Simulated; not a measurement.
# Cs2Cl6Ni2, PBE: a self-consistent calculation at fixed positions

Program: an electronic-structure code (development build), plane waves with its own PAW datasets. The cell is a known structure type with other elements put in, at an estimated volume. It was generated, and needn't be a real material.

## Input

Lengths are in Å, energies in eV and positions fractional. Keys for the starting density, mixing and convergence are left out.

```yaml
crystal:
  lattice:
    - [7.40889699, 0.0, 0.0]
    - [-3.70444849, 6.41629637, 0.0]
    - [0.0, 0.0, 6.33917242]
  atoms:
    - { symbol: Cs, position: [0.6667, 0.3333, 0.25] }
    - { symbol: Cs, position: [0.3334, 0.6667, 0.75] }
    - { symbol: Cl, position: [0.1667, 0.8333, 0.25] }
    - { symbol: Cl, position: [0.3334, 0.1667, 0.75] }
    - { symbol: Cl, position: [0.1667, 0.3334, 0.25] }
    - { symbol: Cl, position: [0.8333, 0.1667, 0.75] }
    - { symbol: Cl, position: [0.6666, 0.8333, 0.25] }
    - { symbol: Cl, position: [0.8333, 0.6666, 0.75] }
    - { symbol: Ni, position: [0.0, 0.0, 0.0], spin: 2.0 }
    - { symbol: Ni, position: [0.0, 0.0, 0.5], spin: 2.0 }
kpoints:
  mp_grid: { grid: [3, 3, 3], shift: [0.0, 0.0, 0.0] }
magnetization:
  spin_polarized: true
  magnetic_field: -46.01
scf:
  occupations: { method: fermi_dirac }
hamiltonian:
  pseudopotentials: { kind: paw }
  xc: pbe
basis:
  ecutwfc: 420
```

## Result

- Free energy: -29508.7530 eV per cell, -2950.8753 eV per atom (its zero depends on the PAW datasets)
- Energy extrapolated to zero smearing: -29508.7484 eV per cell
- Valence electrons: 96
- k-points at the start of the run: 8
- Spin: collinear
- Total spin moment of the cell: about -4.0 μB

Electrons near each atom are the smooth valence density's integral over a sphere (radii in Å: Cs 1.40, Cl 1.28, Ni 1.38). The spheres may overlap, only waves up to 11 Å⁻¹ are summed, and the values aren't ionic charges. The spin moments are the program's own, from other spheres that don't overlap.

| Atom | Electrons | Spin moment, μB |
|---|---|---|
| Cs 1 | 6.65 | 0.00 |
| Cs 2 | 6.65 | 0.00 |
| Cl 3 | 6.14 | -0.14 |
| Cl 4 | 6.14 | -0.14 |
| Cl 5 | 6.14 | -0.14 |
| Cl 6 | 6.14 | -0.14 |
| Cl 7 | 6.14 | -0.14 |
| Cl 8 | 6.14 | -0.14 |
| Ni 9 | 16.76 | -1.53 |
| Ni 10 | 16.76 | -1.53 |

Long-wave Fourier components of the smooth valence density, as its integral over the cell times exp(-iG·r), in electrons:

| h k l | d, Å | Re | Im |
|---|---|---|---|
| 0 1 0 | 6.416 | 32.5 | 0.00 |
| 1 -1 0 | 6.416 | 32.5 | 0.00 |
| 1 0 0 | 6.416 | 32.5 | 0.00 |
| 0 1 1 | 4.510 | -0.15 | 0.00 |
| 0 1 -1 | 4.510 | 0.15 | 0.00 |
| 1 0 1 | 4.510 | 0.14 | 0.00 |
| 1 0 -1 | 4.510 | -0.14 | 0.00 |
| 1 -1 1 | 4.510 | -0.14 | 0.00 |
| 1 -1 -1 | 4.510 | 0.14 | 0.00 |
| 1 -2 0 | 3.704 | 28.5 | 0.00 |
| 1 1 0 | 3.704 | 28.5 | 0.00 |
| 2 -1 0 | 3.704 | 28.5 | -0.01 |
| 0 2 0 | 3.208 | 12.8 | 0.00 |
| 2 -2 0 | 3.208 | 12.8 | 0.00 |

This state isn't known to be the ground state.
